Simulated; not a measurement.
# BiAgCs2Br6, r2SCAN: a self-consistent calculation at fixed positions

Program: an electronic-structure code (development build), plane waves with its own PAW datasets. The cell is strained, with displaced atoms. It was generated, and needn't be a real material.

## Input

Lengths are in Å, energies in eV and positions fractional. Keys for the starting density, mixing and convergence are left out.

```yaml
crystal:
  lattice:
    - [-0.02854, 5.644862, 5.660184]
    - [5.635052, -0.014817, 5.646461]
    - [5.62356, 5.619647, -0.003326]
  atoms:
    - { symbol: Bi, position: [0.967038, 0.00425, 0.026216] }
    - { symbol: Ag, position: [0.508887, 0.494643, 0.488041] }
    - { symbol: Cs, position: [0.256517, 0.253652, 0.225915] }
    - { symbol: Cs, position: [0.747083, 0.747454, 0.727834] }
    - { symbol: Br, position: [0.245724, 0.763886, 0.244463] }
    - { symbol: Br, position: [0.269343, 0.742522, 0.7619] }
    - { symbol: Br, position: [0.717747, 0.239006, 0.765331] }
    - { symbol: Br, position: [0.74696, 0.254823, 0.229389] }
    - { symbol: Br, position: [0.249512, 0.24462, 0.739309] }
    - { symbol: Br, position: [0.759732, 0.73809, 0.243834] }
kpoints:
  mp_grid: { grid: [3, 3, 3], shift: [0.0, 0.5, 0.0] }
magnetization:
  spin_polarized: false
scf:
  occupations: { method: cold, width: 0.104 }
  lower_state_search: "off"
hamiltonian:
  pseudopotentials: { kind: paw }
  xc: r2scan
basis:
  ecutwfc: 500
```

## Result

- Free energy: -48156.6308 eV per cell, -4815.6631 eV per atom (its zero depends on the PAW datasets)
- Energy extrapolated to zero smearing: -48156.6308 eV per cell
- Valence electrons: 94
- k-points at the start of the run: 14
- Spin: not polarised

Electrons near each atom are the smooth valence density's integral over a sphere (radii in Å: Bi 1.40, Ag 1.40, Cs 1.40, Br 1.40). The spheres may overlap, only waves up to 11 Å⁻¹ are summed, and the values aren't ionic charges.

| Atom | Electrons |
|---|---|
| Bi 1 | 12.65 |
| Ag 2 | 17.87 |
| Cs 3 | 6.67 |
| Cs 4 | 6.67 |
| Br 5 | 6.10 |
| Br 6 | 6.09 |
| Br 7 | 6.11 |
| Br 8 | 6.17 |
| Br 9 | 6.09 |
| Br 10 | 6.13 |

Long-wave Fourier components of the smooth valence density, as its integral over the cell times exp(-iG·r), in electrons:

| h k l | d, Å | Re | Im |
|---|---|---|---|
| 1 0 0 | 6.545 | -6.74 | 3.26 |
| 0 1 0 | 6.524 | -4.64 | -0.90 |
| 0 0 1 | 6.507 | -2.85 | -3.12 |
| 1 1 1 | 6.502 | -3.31 | -0.67 |
| 1 1 0 | 5.655 | 26.7 | 2.36 |
| 0 1 1 | 5.644 | 26.9 | -1.88 |
| 1 0 1 | 5.639 | 27.0 | -1.79 |
| 1 -1 0 | 4.003 | 25.1 | -0.36 |
| 1 0 -1 | 4.001 | 24.3 | 2.84 |
| 2 1 1 | 3.997 | 25.1 | 0.65 |
| 0 1 -1 | 3.990 | 25.1 | -0.98 |
| 1 2 1 | 3.989 | 25.1 | 1.82 |
| 1 1 2 | 3.975 | 24.9 | 3.59 |
| 2 1 0 | 3.415 | -7.71 | 4.10 |

This state isn't known to be the ground state.
